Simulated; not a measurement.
# HfF6Rb2, a composed functional: a self-consistent calculation at fixed positions

Program: an electronic-structure code (development build), plane waves with its own PAW datasets. The cell is strained, with displaced atoms. It was generated, and needn't be a real material.

## Input

Lengths are in Å, energies in eV and positions fractional. Keys for the starting density, mixing and convergence are left out.

```yaml
crystal:
  lattice:
    - [6.153973, 0.004897, -0.027079]
    - [-3.072746, 5.319324, 0.021679]
    - [-0.021256, 0.007377, 4.855521]
  atoms:
    - { symbol: Hf, position: [0.014797, 0.97905, 0.999886] }
    - { symbol: F, position: [0.173538, 0.822463, 0.237807] }
    - { symbol: F, position: [0.171652, 0.338866, 0.177348] }
    - { symbol: F, position: [0.637276, 0.811896, 0.23035] }
    - { symbol: F, position: [0.851192, 0.152066, 0.782366] }
    - { symbol: F, position: [0.328386, 0.18379, 0.788602] }
    - { symbol: F, position: [0.860829, 0.686322, 0.825773] }
    - { symbol: Rb, position: [0.317165, 0.671526, 0.674945] }
    - { symbol: Rb, position: [0.659949, 0.33141, 0.348186] }
kpoints:
  mp_grid: { grid: [4, 4, 4], shift: [0.0, 0.0, 0.0] }
magnetization:
  spin_polarized: false
scf:
  occupations: { method: tetrahedron }
  lower_state_search: "off"
hamiltonian:
  pseudopotentials: { kind: paw }
  xc: { exchange: r2scan, correlation: pbesol }
basis:
  ecutwfc: 500
```

## Result

- Free energy: -27196.5086 eV per cell, -3021.8343 eV per atom (its zero depends on the PAW datasets)
- Valence electrons: 86
- k-points at the start of the run: 36
- Spin: not polarised

Electrons near each atom are the smooth valence density's integral over a sphere (radii in Å: Hf 1.40, F 0.96, Rb 1.40). The spheres may overlap, only waves up to 11 Å⁻¹ are summed, and the values aren't ionic charges.

| Atom | Electrons |
|---|---|
| Hf 1 | 24.61 |
| F 2 | 6.78 |
| F 3 | 6.76 |
| F 4 | 6.72 |
| F 5 | 6.76 |
| F 6 | 6.78 |
| F 7 | 6.91 |
| Rb 8 | 7.48 |
| Rb 9 | 7.46 |

Long-wave Fourier components of the smooth valence density, as its integral over the cell times exp(-iG·r), in electrons:

| h k l | d, Å | Re | Im |
|---|---|---|---|
| 1 0 0 | 5.331 | 22.4 | -4.64 |
| 1 -1 0 | 5.324 | 21.6 | -3.75 |
| 0 1 0 | 5.322 | 21.2 | 3.98 |
| 0 0 1 | 4.855 | 24.9 | 0.05 |
| 1 -1 -1 | 3.604 | 22.9 | -4.77 |
| 1 0 -1 | 3.601 | 25.9 | -5.68 |
| 0 1 1 | 3.592 | 24.7 | 3.69 |
| 0 1 -1 | 3.581 | 16.7 | 0.50 |
| 1 0 1 | 3.579 | 22.7 | 0.58 |
| 1 -1 1 | 3.571 | 26.2 | -1.83 |
| 2 -1 0 | 3.077 | 14.3 | -5.21 |
| 1 1 0 | 3.076 | 15.4 | 1.91 |
| 1 -2 0 | 3.071 | 13.9 | -2.42 |
| 2 0 0 | 2.666 | -0.10 | -2.90 |

This state isn't known to be the ground state.
